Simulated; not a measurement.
# Li2S2Rb2, r2SCAN: a self-consistent calculation at fixed positions

Program: an electronic-structure code (development build), plane waves with its own PAW datasets. The cell is strained, with displaced atoms. It was generated, and needn't be a real material.

## Input

Lengths are in Å, energies in eV and positions fractional. Keys for the starting density, mixing and convergence are left out.

```yaml
crystal:
  lattice:
    - [4.322323, -0.018637, -0.027843]
    - [-0.018637, 4.351928, 0.019577]
    - [-0.04566, 0.032105, 7.025983]
  atoms:
    - { symbol: Li, position: [0.999718, 0.011983, 0.994676] }
    - { symbol: Li, position: [0.512703, 0.492408, 0.00314] }
    - { symbol: S, position: [0.012941, 0.526147, 0.176542] }
    - { symbol: S, position: [0.492526, 0.995161, 0.816507] }
    - { symbol: Rb, position: [0.02639, 0.516133, 0.657869] }
    - { symbol: Rb, position: [0.512409, 0.021138, 0.343855] }
kpoints:
  mp_grid: { grid: [4, 4, 3], shift: [0.0, 0.0, 0.5] }
magnetization:
  spin_polarized: false
scf:
  occupations: { method: fermi_dirac, width: 0.1162 }
  lower_state_search: "off"
hamiltonian:
  pseudopotentials: { kind: paw }
  xc: r2scan
basis:
  ecutwfc: 500
```

## Result

- Free energy: -8786.1036 eV per cell, -1464.3506 eV per atom (its zero depends on the PAW datasets)
- Energy extrapolated to zero smearing: -8786.1036 eV per cell
- Valence electrons: 36
- k-points at the start of the run: 26
- Spin: not polarised

Electrons near each atom are the smooth valence density's integral over a sphere (radii in Å: Li 1.40, S 1.32, Rb 1.40). The spheres may overlap, only waves up to 11 Å⁻¹ are summed, and the values aren't ionic charges.

| Atom | Electrons |
|---|---|
| Li 1 | 2.84 |
| Li 2 | 2.83 |
| S 3 | 5.38 |
| S 4 | 5.38 |
| Rb 5 | 7.51 |
| Rb 6 | 7.50 |

Long-wave Fourier components of the smooth valence density, as the integral over the cell of the density times exp(-iG·r), in electrons:

| h k l | d, Å | Re | Im |
|---|---|---|---|
| 0 0 1 | 7.025 | 1.58 | 0.19 |
| 0 1 0 | 4.352 | 0.03 | 0.38 |
| 1 0 0 | 4.322 | -0.06 | -0.89 |
| 0 1 1 | 3.714 | -0.74 | -1.70 |
| 1 0 -1 | 3.703 | -0.73 | -1.84 |
| 0 1 -1 | 3.685 | 0.41 | 2.04 |
| 1 0 1 | 3.660 | 1.17 | 2.26 |
| 0 0 2 | 3.513 | -4.40 | -0.10 |
| 1 -1 0 | 3.080 | -10.6 | -0.35 |
| 1 1 0 | 3.054 | -10.1 | 2.28 |
| 1 -1 -1 | 2.837 | 6.39 | -0.17 |
| 1 -1 1 | 2.805 | 5.31 | -0.26 |
| 1 1 -1 | 2.803 | 5.24 | -0.95 |
| 1 1 1 | 2.798 | 6.25 | -1.07 |

This state isn't known to be the ground state.
